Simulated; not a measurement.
# Bi3Sn9, a composed functional: a self-consistent calculation at fixed positions

Program: an electronic-structure code (development build), plane waves with its own PAW datasets. The cell is a known structure type with other elements put in, at an estimated volume. It was generated, and needn't be a real material.

## Input

Lengths are in Å, energies in eV and positions fractional. Keys for the starting density, mixing and convergence are left out.

```yaml
crystal:
  lattice:
    - [0.0, 6.649166, 0.0]
    - [6.649166, 0.0, 0.0]
    - [3.324583, 3.324583, -8.231632]
  atoms:
    - { symbol: Bi, position: [0.0, 0.0, 0.0] }
    - { symbol: Sn, position: [0.606, 0.299, 0.788] }
    - { symbol: Sn, position: [0.701, 0.394, 0.212] }
    - { symbol: Sn, position: [0.606, 0.913, 0.788] }
    - { symbol: Sn, position: [0.087, 0.394, 0.212] }
    - { symbol: Sn, position: [0.5, 0.5, 0.0] }
    - { symbol: Sn, position: [0.776, 0.562, 0.448] }
    - { symbol: Sn, position: [0.438, 0.224, 0.552] }
    - { symbol: Sn, position: [0.776, 0.99, 0.448] }
    - { symbol: Sn, position: [0.01, 0.224, 0.552] }
    - { symbol: Bi, position: [0.367, 0.867, 0.266] }
    - { symbol: Bi, position: [0.133, 0.633, 0.734] }
kpoints:
  mp_grid: { grid: [3, 3, 3], shift: [0.0, 0.0, 0.5] }
magnetization:
  spin_polarized: false
scf:
  occupations: { method: fermi_dirac }
  lower_state_search: "off"
hamiltonian:
  pseudopotentials: { kind: paw }
  xc: { exchange: rpbe, correlation: lyp }
basis:
  ecutwfc: 420
```

## Result

- Free energy: -91441.6514 eV per cell, -7620.1376 eV per atom (its zero depends on the PAW datasets)
- Energy extrapolated to zero smearing: -91441.5392 eV per cell
- Valence electrons: 171
- k-points at the start of the run: 6
- Spin: not polarised

Electrons near each atom are the smooth valence density's integral over a sphere (radii in Å: Bi 1.40, Sn 1.40). The spheres may overlap, only waves up to 11 Å⁻¹ are summed, and the values aren't ionic charges.

| Atom | Electrons |
|---|---|
| Bi 1 | 12.69 |
| Sn 2 | 12.43 |
| Sn 3 | 12.43 |
| Sn 4 | 12.43 |
| Sn 5 | 12.43 |
| Sn 6 | 12.45 |
| Sn 7 | 12.39 |
| Sn 8 | 12.39 |
| Sn 9 | 12.39 |
| Sn 10 | 12.39 |
| Bi 11 | 12.69 |
| Bi 12 | 12.69 |

Long-wave Fourier components of the smooth valence density, as its integral over the cell times exp(-iG·r), in electrons:

| h k l | d, Å | Re | Im |
|---|---|---|---|
| 0 0 1 | 8.232 | -12.7 | 0.00 |
| 0 1 0 | 6.165 | -6.86 | -19.7 |
| 0 1 1 | 6.165 | -6.86 | 19.7 |
| 1 0 0 | 6.165 | -6.86 | 19.7 |
| 1 0 1 | 6.165 | -6.86 | -19.7 |
| 1 1 1 | 4.702 | -5.86 | 0.00 |
| 1 -1 0 | 4.702 | -5.86 | 0.00 |
| 0 1 2 | 4.232 | -6.10 | -1.30 |
| 0 1 -1 | 4.232 | -6.10 | 1.30 |
| 1 0 2 | 4.232 | -6.10 | 1.30 |
| 1 0 -1 | 4.232 | -6.10 | -1.30 |
| 0 0 2 | 4.116 | -3.63 | 0.00 |
| 1 1 0 | 4.083 | 10.5 | 0.00 |
| 1 1 2 | 4.083 | 10.5 | 0.00 |

This state isn't known to be the ground state.
